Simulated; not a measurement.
# Co2MoB4, PBE: a self-consistent calculation at fixed positions

Program: an electronic-structure code (development build), plane waves with its own PAW datasets. The cell is strained, with displaced atoms. It was generated, and needn't be a real material.

## Input

Lengths are in Å, energies in eV and positions fractional. Keys for the starting density, mixing and convergence are left out.

```yaml
crystal:
  lattice:
    - [0.003098, -0.008926, 2.993165]
    - [3.069159, 0.013564, 0.003161]
    - [1.560718, 6.338164, -1.513591]
  atoms:
    - { symbol: Co, position: [0.184747, 0.824976, 0.361805] }
    - { symbol: Co, position: [0.828033, 0.160475, 0.633678] }
    - { symbol: Mo, position: [0.535152, 0.978999, 0.010926] }
    - { symbol: B, position: [0.370469, 0.65504, 0.757885] }
    - { symbol: B, position: [0.599312, 0.336543, 0.276251] }
    - { symbol: B, position: [0.953168, 0.543989, 0.883082] }
    - { symbol: B, position: [0.029441, 0.389693, 0.104126] }
kpoints:
  mp_grid: { grid: [6, 6, 3], shift: [0.0, 0.0, 0.5] }
magnetization:
  spin_polarized: false
scf:
  occupations: { method: cold, width: 0.0238 }
  lower_state_search: "off"
hamiltonian:
  pseudopotentials: { kind: paw }
  xc: pbe
basis:
  ecutwfc: 420
```

## Result

- Free energy: -15831.4457 eV per cell, -2261.6351 eV per atom (its zero depends on the PAW datasets)
- Energy extrapolated to zero smearing: -15831.4456 eV per cell
- Valence electrons: 60
- k-points at the start of the run: 56
- Spin: not polarised

Electrons near each atom are the smooth valence density's integral over a sphere (radii in Å: Co 1.39, Mo 1.40, B 1.15). The spheres may overlap, only waves up to 11 Å⁻¹ are summed, and the values aren't ionic charges.

| Atom | Electrons |
|---|---|
| Co 1 | 17.13 |
| Co 2 | 17.01 |
| Mo 3 | 13.64 |
| B 4 | 3.41 |
| B 5 | 3.22 |
| B 6 | 4.15 |
| B 7 | 4.10 |

Long-wave Fourier components of the smooth valence density, as its integral over the cell times exp(-iG·r), in electrons:

| h k l | d, Å | Re | Im |
|---|---|---|---|
| 0 0 1 | 6.327 | -5.11 | -0.93 |
| 0 0 2 | 3.163 | 2.18 | -0.52 |
| 0 1 1 | 2.989 | 11.0 | 0.45 |
| 0 1 0 | 2.977 | 16.1 | 1.03 |
| 1 0 -1 | 2.917 | 3.27 | 0.34 |
| 1 0 0 | 2.909 | 4.22 | 1.16 |
| 0 1 2 | 2.492 | -14.9 | -2.29 |
| 0 1 -1 | 2.471 | -15.2 | 0.66 |
| 1 0 -2 | 2.448 | -24.9 | 2.50 |
| 1 0 1 | 2.434 | -24.6 | 2.39 |
| 1 1 0 | 2.145 | 15.1 | 0.31 |
| 1 -1 -1 | 2.141 | 15.0 | -0.06 |
| 0 0 3 | 2.109 | 21.0 | -0.40 |
| 1 -1 -2 | 2.034 | -19.5 | 2.85 |

This state isn't known to be the ground state.
